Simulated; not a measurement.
# TmCl2, PBE +U with spin-orbit coupling: a self-consistent calculation at fixed positions

Program: an electronic-structure code (development build), plane waves with its own PAW datasets. The cell is a known structure type with other elements put in, at an estimated volume, with no exact symmetry. It was generated, and needn't be a real material.

## Input

Lengths are in Å, energies in eV and positions fractional. Keys for the starting density, mixing and convergence are left out.

```yaml
crystal:
  lattice:
    - [0.0, 3.31455281, 3.31455281]
    - [3.31455281, 0.0, 3.31455281]
    - [3.31455281, 3.31455281, 0.0]
  atoms:
    - { symbol: Tm, position: [0.995549748, 0.994160713, 0.008836901] }
    - { symbol: Cl, position: [0.258537165, 0.249747624, 0.232677533] }
    - { symbol: Cl, position: [0.743826088, 0.753618656, 0.747003521] }
kpoints:
  mp_grid: { grid: [5, 5, 5], shift: [0.0, 0.0, 0.0] }
magnetization:
  noncollinear: true
  spin_orbit: true
scf:
  occupations: { method: gaussian, width: 0.0725 }
hamiltonian:
  pseudopotentials: { kind: paw_fr }
  xc: pbe
  hubbard:
    projectors: all-electron-ortho-atomic
    sites: [{ species: Tm, l: f, u: 5.66, j: 0.5 }]
basis:
  ecutwfc: 420
```

## Result

- Free energy: -15090.5756 eV per cell, -5030.1919 eV per atom (its zero depends on the PAW datasets)
- Energy extrapolated to zero smearing: -15090.5554 eV per cell
- Valence electrons: 37
- k-points at the start of the run: 63
- Spin: spinor wavefunctions, with every site's spin moment under 0.01 μB

Electrons near each atom are the smooth valence density's integral over a sphere (radii in Å: Tm 1.40, Cl 1.28). The spheres may overlap, only waves up to 11 Å⁻¹ are summed, and the values aren't ionic charges.

| Atom | Electrons |
|---|---|
| Tm 1 | 20.88 |
| Cl 2 | 6.29 |
| Cl 3 | 6.29 |

Eigenvalues of the Hubbard occupation matrices (spin and orbital together):

- Tm 1 4f: 0.49 0.49 1.00 1.00 1.00 1.00 1.00 1.00 1.00 1.00 1.00 1.00 1.00 1.00

Long-wave Fourier components of the smooth valence density, as the integral over the cell of the density times exp(-iG·r), in electrons:

| h k l | d, Å | Re | Im |
|---|---|---|---|
| 0 1 0 | 3.827 | 18.0 | 0.65 |
| 1 0 0 | 3.827 | 17.4 | 0.50 |
| 1 1 1 | 3.827 | 17.8 | 0.16 |
| 0 0 1 | 3.827 | 18.2 | -0.96 |
| 0 1 1 | 3.315 | 8.69 | -0.76 |
| 1 0 1 | 3.315 | 8.67 | -0.93 |
| 1 1 0 | 3.315 | 8.64 | 1.24 |
| 1 2 1 | 2.344 | 18.0 | 0.78 |
| 2 1 1 | 2.344 | 18.0 | 0.67 |
| 0 1 -1 | 2.344 | 18.0 | 0.92 |
| 1 0 -1 | 2.344 | 18.0 | 0.81 |
| 1 1 2 | 2.344 | 18.0 | -0.14 |
| 1 -1 0 | 2.344 | 18.0 | -0.10 |
| 0 1 2 | 1.999 | 11.5 | -0.91 |

A later search on this cell and these settings reached a lower state, so the state above isn't the ground state. An open f shell has many self-consistent states, and a run often ends in a higher one.
